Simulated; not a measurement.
# O2ZnN2, r2SCAN: a self-consistent calculation at fixed positions

Program: an electronic-structure code (development build), plane waves with its own PAW datasets. The cell is a known structure type with other elements put in, then strained and with its atoms displaced. It was generated, and needn't be a real material.

## Input

Lengths are in Å, energies in eV and positions fractional. Keys for the starting density, mixing and convergence are left out.

```yaml
crystal:
  lattice:
    - [-0.048096, 3.140013, 0.030806]
    - [3.114329, -0.048096, 0.000893]
    - [1.531712, 1.497527, -5.173413]
  atoms:
    - { symbol: O, position: [0.338076, 0.330266, 0.313794] }
    - { symbol: O, position: [0.650586, 0.663355, 0.689493] }
    - { symbol: Zn, position: [0.996149, 0.008167, 0.998486] }
    - { symbol: "N", position: [0.141923, 0.127906, 0.715533] }
    - { symbol: "N", position: [0.846559, 0.865785, 0.277716] }
kpoints:
  mp_grid: { grid: [6, 6, 4], shift: [0.5, 0.0, 0.5] }
magnetization:
  spin_polarized: false
scf:
  occupations: { method: fermi_dirac, width: 0.0164 }
  lower_state_search: "off"
hamiltonian:
  pseudopotentials: { kind: paw }
  xc: r2scan
basis:
  ecutwfc: 500
```

## Result

- Free energy: -5210.8781 eV per cell, -1042.1756 eV per atom (its zero depends on the PAW datasets)
- Energy extrapolated to zero smearing: -5210.8759 eV per cell
- Valence electrons: 34
- k-points at the start of the run: 72
- Spin: not polarised

Electrons near each atom are the smooth valence density's integral over a sphere (radii in Å: O 0.95, Zn 1.40, N 1.02). The spheres may overlap, only waves up to 11 Å⁻¹ are summed, and the values aren't ionic charges.

| Atom | Electrons |
|---|---|
| O 1 | 5.22 |
| O 2 | 5.23 |
| Zn 3 | 14.09 |
| N 4 | 4.78 |
| N 5 | 4.83 |

Long-wave Fourier components of the smooth valence density, as its integral over the cell times exp(-iG·r), in electrons:

| h k l | d, Å | Re | Im |
|---|---|---|---|
| 0 0 1 | 5.189 | 4.46 | 0.10 |
| 1 0 0 | 3.020 | 7.45 | 0.20 |
| 1 0 1 | 2.988 | 7.82 | 0.38 |
| 0 1 0 | 2.983 | 8.36 | -0.40 |
| 0 1 1 | 2.981 | 6.86 | -0.26 |
| 0 0 2 | 2.594 | -3.05 | 0.05 |
| 1 0 -1 | 2.347 | 9.49 | 0.35 |
| 0 1 -1 | 2.315 | 9.71 | -0.21 |
| 0 1 2 | 2.313 | 9.27 | -0.50 |
| 1 0 2 | 2.303 | 9.58 | 0.08 |
| 1 -1 0 | 2.245 | 18.3 | 0.70 |
| 1 1 1 | 2.177 | 17.8 | 0.53 |
| 1 -1 -1 | 2.070 | 3.45 | 0.39 |
| 1 -1 1 | 2.051 | 3.55 | 0.52 |

This state isn't known to be the ground state.
